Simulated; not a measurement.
# Ta2O5, PBE with spin-orbit coupling: a self-consistent calculation at fixed positions

Program: an electronic-structure code (development build), plane waves with its own PAW datasets. The cell is strained, with displaced atoms. It was generated, and needn't be a real material.

## Input

Lengths are in Å, energies in eV and positions fractional. Keys for the starting density, mixing and convergence are left out.

```yaml
crystal:
  lattice:
    - [2.6127951, 2.36177495, 0.02883867]
    - [2.66466496, -2.41945203, 0.01759066]
    - [1.7970957, -0.03349043, -5.58397064]
  atoms:
    - { symbol: Ta, position: [0.18970571, 0.2253976, 0.73564983] }
    - { symbol: Ta, position: [0.78463436, 0.77443838, 0.26535068] }
    - { symbol: O, position: [0.33783638, 0.01631419, 0.0787998] }
    - { symbol: O, position: [0.96711543, 0.65223004, 0.92642964] }
    - { symbol: O, position: [0.78448824, 0.39362582, 0.67106568] }
    - { symbol: O, position: [0.5938076, 0.21951049, 0.32042333] }
    - { symbol: O, position: [0.18225912, 0.8077116, 0.50160221] }
kpoints:
  mp_grid: { grid: [5, 5, 3], shift: [0.0, 0.5, 0.5] }
magnetization:
  noncollinear: true
  spin_orbit: true
scf:
  occupations: { method: fermi_dirac }
hamiltonian:
  pseudopotentials: { kind: paw_fr }
  xc: pbe
basis:
  ecutwfc: 420
```

## Result

- Free energy: -22746.4566 eV per cell, -3249.4938 eV per atom (its zero depends on the PAW datasets)
- Energy extrapolated to zero smearing: -22746.4551 eV per cell
- Valence electrons: 56
- k-points at the start of the run: 38
- Spin: spinor wavefunctions, with every site's spin moment under 0.01 μB

Electrons near each atom are the smooth valence density's integral over a sphere (radii in Å: Ta 1.40, O 0.95). The spheres may overlap, only waves up to 11 Å⁻¹ are summed, and the values aren't ionic charges.

| Atom | Electrons |
|---|---|
| Ta 1 | 12.40 |
| Ta 2 | 11.82 |
| O 3 | 5.75 |
| O 4 | 5.76 |
| O 5 | 6.16 |
| O 6 | 5.93 |
| O 7 | 5.77 |

Long-wave Fourier components of the smooth valence density, as its integral over the cell times exp(-iG·r), in electrons:

| h k l | d, Å | Re | Im |
|---|---|---|---|
| 0 0 1 | 5.599 | -2.50 | -0.25 |
| 0 1 0 | 3.501 | 3.21 | 0.26 |
| 1 0 0 | 3.435 | 5.56 | 0.15 |
| 0 1 1 | 3.297 | 11.4 | -5.56 |
| 1 0 1 | 3.229 | 9.96 | 6.99 |
| 0 0 2 | 2.800 | -7.44 | -0.44 |
| 0 1 -1 | 2.722 | -7.05 | 8.54 |
| 1 0 -1 | 2.698 | -6.55 | -9.37 |
| 1 1 1 | 2.606 | -1.09 | -0.08 |
| 1 1 0 | 2.519 | -7.26 | -0.89 |
| 0 1 2 | 2.453 | -1.97 | 7.37 |
| 1 0 2 | 2.419 | -2.31 | -7.25 |
| 1 -1 0 | 2.390 | -1.93 | -13.8 |
| 1 1 2 | 2.232 | -3.45 | -0.21 |

This state isn't known to be the ground state.
